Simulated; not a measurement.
# O3Cu2Sr, a composed functional: a self-consistent calculation at fixed positions

Program: an electronic-structure code (development build), plane waves with its own PAW datasets. The cell matches entry 4124613 of the Crystallography Open Database, at 1.001 times its volume per atom.

## Input

Lengths are in Å, energies in eV and positions fractional. Keys for the starting density, mixing and convergence are left out.

```yaml
crystal:
  lattice:
    - [1.9661403, 5.78289209, 0.0]
    - [1.9661403, -5.78289209, 0.0]
    - [0.0, 0.0, -3.49347117]
  atoms:
    - { symbol: O, position: [0.5, 0.5, 0.0] }
    - { symbol: Cu, position: [0.3342, 0.6658, 0.0], spin: 1.0 }
    - { symbol: Cu, position: [0.6658, 0.3342, 0.0], spin: -1.0 }
    - { symbol: O, position: [0.1699, 0.8301, 0.0] }
    - { symbol: O, position: [0.8301, 0.1699, 0.0] }
    - { symbol: Sr, position: [0.0, 0.0, 0.5] }
kpoints:
  mp_grid: { grid: [5, 5, 5], shift: [0, 0, 0] }
magnetization:
  spin_polarized: true
scf:
  occupations: { method: cold, width: 0.024 }
hamiltonian:
  pseudopotentials: { kind: paw }
  xc: { exchange: pbe, correlation: pbe, exx: { coeff: 0.347 } }
basis:
  ecutwfc: 420
```

## Result

- Free energy: -18498.4831 eV per cell, -3083.0805 eV per atom (its zero depends on the PAW datasets)
- Energy extrapolated to zero smearing: -18498.4831 eV per cell
- Valence electrons: 66
- k-points at the start of the run: 27
- Spin: collinear
- Total spin moment of the cell: about 0.0 μB

Electrons near each atom are the smooth valence density's integral over a sphere (radii in Å: O 0.95, Cu 1.40, Sr 1.40). The spheres may overlap, only waves up to 11 Å⁻¹ are summed, and the values aren't ionic charges. The spin moments are the program's own, from other spheres that don't overlap.

| Atom | Electrons | Spin moment, μB |
|---|---|---|
| O 1 | 5.76 | 0.00 |
| Cu 2 | 19.09 | 0.77 |
| Cu 3 | 19.09 | -0.77 |
| O 4 | 5.76 | -0.04 |
| O 5 | 5.76 | 0.04 |
| Sr 6 | 8.14 | 0.00 |

Long-wave Fourier components of the smooth valence density, as its integral over the cell times exp(-iG·r), in electrons:

| h k l | d, Å | Re | Im |
|---|---|---|---|
| 1 -1 0 | 5.783 | -9.65 | 0.00 |
| 0 1 0 | 3.723 | -10.1 | 0.00 |
| 1 0 0 | 3.723 | -10.1 | 0.00 |
| 0 0 1 | 3.494 | 40.1 | 0.00 |
| 1 -1 1 | 2.990 | -19.0 | 0.00 |
| 1 -1 -1 | 2.990 | -19.0 | 0.00 |
| 2 -2 0 | 2.891 | -9.52 | 0.00 |
| 1 -2 0 | 2.753 | 18.9 | 0.00 |
| 2 -1 0 | 2.753 | 18.9 | 0.00 |
| 0 1 1 | 2.547 | -17.4 | 0.00 |
| 0 1 -1 | 2.547 | -17.4 | 0.00 |
| 1 0 1 | 2.547 | -17.4 | 0.00 |
| 1 0 -1 | 2.547 | -17.4 | 0.00 |
| 2 -2 1 | 2.228 | -15.3 | 0.00 |

This state isn't known to be the ground state.
